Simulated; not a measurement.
# CrO3Tl, PBE: a self-consistent calculation at fixed positions

Program: an electronic-structure code (development build), plane waves with its own PAW datasets. The cell is a known structure type with other elements put in, at an estimated volume. It was generated, and needn't be a real material.

## Input

Lengths are in Å, energies in eV and positions fractional. Keys for the starting density, mixing and convergence are left out.

```yaml
crystal:
  lattice:
    - [3.70153141, 0.0, 0.0]
    - [0.0, 3.70153141, 0.0]
    - [0.0, 0.0, 3.70153141]
  atoms:
    - { symbol: Cr, position: [0.0, 0.0, 0.0], spin: 1.0 }
    - { symbol: O, position: [0.5, 0.0, 0.0] }
    - { symbol: O, position: [0.0, 0.5, 0.0] }
    - { symbol: O, position: [0.0, 0.0, 0.5] }
    - { symbol: Tl, position: [0.5, 0.5, 0.5] }
kpoints:
  mp_grid: { grid: [5, 5, 5], shift: [0.0, 0.0, 0.0] }
magnetization:
  spin_polarized: true
scf:
  occupations: { method: fermi_dirac }
hamiltonian:
  pseudopotentials: { kind: paw }
  xc: pbe
basis:
  ecutwfc: 420
```

## Result

- Free energy: -16522.4262 eV per cell, -3304.4852 eV per atom (its zero depends on the PAW datasets)
- Energy extrapolated to zero smearing: -16522.3822 eV per cell
- Valence electrons: 45
- k-points at the start of the run: 10
- Spin: collinear
- Total spin moment of the cell: about 1.2 μB

Electrons near each atom are the smooth valence density's integral over a sphere (radii in Å: Cr 1.40, O 0.95, Tl 1.40). The spheres may overlap, only waves up to 11 Å⁻¹ are summed, and the values aren't ionic charges. The spin moments are the program's own, from other spheres that don't overlap.

| Atom | Electrons | Spin moment, μB |
|---|---|---|
| Cr 1 | 15.39 | 1.03 |
| O 2 | 5.74 | 0.00 |
| O 3 | 5.74 | 0.00 |
| O 4 | 5.74 | 0.00 |
| Tl 5 | 11.25 | -0.02 |

Long-wave Fourier components of the smooth valence density, as the integral over the cell of the density times exp(-iG·r), in electrons:

| h k l | d, Å | Re | Im |
|---|---|---|---|
| 0 0 1 | 3.701 | 6.97 | 0.00 |
| 0 1 0 | 3.701 | 6.97 | 0.00 |
| 1 0 0 | 3.701 | 6.97 | 0.00 |
| 0 1 1 | 2.617 | 10.2 | 0.00 |
| 0 1 -1 | 2.617 | 10.2 | 0.00 |
| 1 0 1 | 2.617 | 10.2 | 0.00 |
| 1 0 -1 | 2.617 | 10.2 | 0.00 |
| 1 1 0 | 2.617 | 10.2 | 0.00 |
| 1 -1 0 | 2.617 | 10.2 | 0.00 |
| 1 1 1 | 2.137 | -7.22 | 0.00 |
| 1 1 -1 | 2.137 | -7.22 | 0.00 |
| 1 -1 1 | 2.137 | -7.22 | 0.00 |
| 1 -1 -1 | 2.137 | -7.22 | 0.00 |
| 0 0 2 | 1.851 | 17.4 | 0.00 |

This state isn't known to be the ground state.
